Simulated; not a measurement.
# Cu3AuCl4O2, a composed functional: a self-consistent calculation at fixed positions

Program: an electronic-structure code (development build), plane waves with its own PAW datasets. The cell is a crystal's, with a point defect. It was generated, and needn't be a real material.

## Input

Lengths are in Å, energies in eV and positions fractional. Keys for the starting density, mixing and convergence are left out.

```yaml
crystal:
  lattice:
    - [-3.779012, 5.031836, 0.022128]
    - [3.837945, 0.068232, 4.920623]
    - [3.967867, 5.178819, -0.032534]
  atoms:
    - { symbol: Cu, position: [0.503969, 0.015356, 0.47701] }
    - { symbol: Cu, position: [0.497519, 0.027827, 0.997062] }
    - { symbol: Cu, position: [0.003958, 0.507529, 0.494481] }
    - { symbol: Au, position: [0.484927, 0.476392, 0.51783] }
    - { symbol: Cl, position: [0.32354, 0.6371, 0.925757] }
    - { symbol: Cl, position: [0.931705, 0.849805, 0.31684] }
    - { symbol: Cl, position: [0.666212, 0.341953, 0.06381] }
    - { symbol: Cl, position: [0.063561, 0.131975, 0.708357] }
    - { symbol: O, position: [0.634597, 0.253409, 0.620893] }
    - { symbol: O, position: [0.374503, 0.728308, 0.368116] }
kpoints:
  mp_grid: { grid: [4, 4, 4], shift: [0.5, 0.0, 0.0] }
magnetization:
  spin_polarized: false
scf:
  occupations: { method: fermi_dirac }
  lower_state_search: "off"
hamiltonian:
  pseudopotentials: { kind: paw }
  xc: { exchange: { b88: 0.19, slater: 0.81 }, correlation: lda }
basis:
  ecutwfc: 420
```

## Result

- Free energy: -38010.6039 eV per cell, -3801.0604 eV per atom (its zero depends on the PAW datasets)
- Energy extrapolated to zero smearing: -38010.4820 eV per cell
- Valence electrons: 116
- k-points at the start of the run: 32
- Spin: not polarised

Electrons near each atom are the smooth valence density's integral over a sphere (radii in Å: Cu 1.40, Au 1.40, Cl 1.28, O 0.95). The spheres may overlap, only waves up to 11 Å⁻¹ are summed, and the values aren't ionic charges.

| Atom | Electrons |
|---|---|
| Cu 1 | 18.33 |
| Cu 2 | 18.57 |
| Cu 3 | 18.68 |
| Au 4 | 18.13 |
| Cl 5 | 6.11 |
| Cl 6 | 6.16 |
| Cl 7 | 6.24 |
| Cl 8 | 6.19 |
| O 9 | 5.64 |
| O 10 | 5.62 |

Long-wave Fourier components of the smooth valence density, as its integral over the cell times exp(-iG·r), in electrons:

| h k l | d, Å | Re | Im |
|---|---|---|---|
| 0 0 1 | 5.334 | -33.9 | -0.60 |
| 0 1 1 | 5.274 | 37.0 | -3.45 |
| 1 0 0 | 5.191 | -35.4 | -1.61 |
| 1 -1 0 | 5.145 | -37.2 | -5.25 |
| 1 0 1 | 5.103 | -1.73 | 0.88 |
| 0 1 0 | 4.948 | 0.65 | -6.11 |
| 1 -1 -1 | 3.871 | 2.91 | -4.73 |
| 1 -1 1 | 3.555 | -0.58 | 3.46 |
| 1 1 1 | 3.549 | 7.08 | 0.53 |
| 0 1 2 | 3.141 | -20.9 | -0.05 |
| 1 0 -1 | 3.070 | -5.04 | -0.17 |
| 2 -1 0 | 3.030 | 25.3 | 1.96 |
| 1 -2 -1 | 3.028 | 0.81 | -5.52 |
| 1 0 2 | 3.015 | -22.9 | -0.94 |

This state isn't known to be the ground state.
